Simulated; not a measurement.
# Cr2O6Y2, r2SCAN +U: a self-consistent calculation at fixed positions

Program: an electronic-structure code (development build), plane waves with its own PAW datasets. The cell is a known structure type with other elements put in, at an estimated volume. It was generated, and needn't be a real material.

## Input

Lengths are in Å, energies in eV and positions fractional. Keys for the starting density, mixing and convergence are left out.

```yaml
crystal:
  lattice:
    - [3.94734132, 0.0, 0.0]
    - [0.0, 3.94734132, 0.0]
    - [0.0, 0.0, 7.89468264]
  atoms:
    - { symbol: Cr, position: [0.0, 0.0, 0.0], spin: 3.0 }
    - { symbol: Cr, position: [0.0, 0.0, 0.5], spin: -3.0 }
    - { symbol: O, position: [0.5, 0.0, 0.0] }
    - { symbol: O, position: [0.5, 0.0, 0.5] }
    - { symbol: O, position: [0.0, 0.5, 0.0] }
    - { symbol: O, position: [0.0, 0.5, 0.5] }
    - { symbol: O, position: [0.0, 0.0, 0.25] }
    - { symbol: O, position: [0.0, 0.0, 0.75] }
    - { symbol: "Y", position: [0.5, 0.5, 0.25] }
    - { symbol: "Y", position: [0.5, 0.5, 0.75] }
kpoints:
  mp_grid: { grid: [5, 5, 3], shift: [0.0, 0.0, 0.0] }
magnetization:
  spin_polarized: true
scf:
  occupations: { method: fermi_dirac }
hamiltonian:
  pseudopotentials: { kind: paw }
  xc: r2scan
  hubbard:
    projectors: all-electron-ortho-atomic
    sites: [{ species: Cr, l: d, u_eff: 2.86 }]
basis:
  ecutwfc: 500
```

## Result

- Free energy: -17906.0672 eV per cell, -1790.6067 eV per atom (its zero depends on the PAW datasets)
- Energy extrapolated to zero smearing: -17906.0672 eV per cell
- Valence electrons: 86
- k-points at the start of the run: 12
- Spin: collinear
- Total spin moment of the cell: about 0.0 μB

Electrons near each atom are the smooth valence density's integral over a sphere (radii in Å: Cr 1.40, O 0.95, Y 1.40). The spheres may overlap, only waves up to 11 Å⁻¹ are summed, and the values aren't ionic charges. The spin moments are the program's own, from other spheres that don't overlap.

| Atom | Electrons | Spin moment, μB |
|---|---|---|
| Cr 1 | 14.13 | 2.43 |
| Cr 2 | 14.13 | -2.43 |
| O 3 | 5.73 | 0.01 |
| O 4 | 5.73 | -0.01 |
| O 5 | 5.73 | 0.01 |
| O 6 | 5.73 | -0.01 |
| O 7 | 5.73 | 0.00 |
| O 8 | 5.73 | 0.00 |
| Y 9 | 8.47 | 0.00 |
| Y 10 | 8.47 | 0.00 |

Long-wave Fourier components of the smooth valence density, as the integral over the cell of the density times exp(-iG·r), in electrons:

| h k l | d, Å | Re | Im |
|---|---|---|---|
| 0 0 2 | 3.947 | 18.5 | 0.00 |
| 0 1 0 | 3.947 | 18.5 | 0.00 |
| 1 0 0 | 3.947 | 18.5 | 0.00 |
| 0 1 2 | 2.791 | 18.4 | 0.00 |
| 0 1 -2 | 2.791 | 18.4 | 0.00 |
| 1 0 2 | 2.791 | 18.4 | 0.00 |
| 1 0 -2 | 2.791 | 18.4 | 0.00 |
| 1 1 0 | 2.791 | 18.4 | 0.00 |
| 1 -1 0 | 2.791 | 18.4 | 0.00 |
| 1 1 2 | 2.279 | -13.7 | 0.00 |
| 1 1 -2 | 2.279 | -13.7 | 0.00 |
| 1 -1 2 | 2.279 | -13.7 | 0.00 |
| 1 -1 -2 | 2.279 | -13.7 | 0.00 |
| 0 0 4 | 1.974 | 36.3 | 0.00 |

This state isn't known to be the ground state.
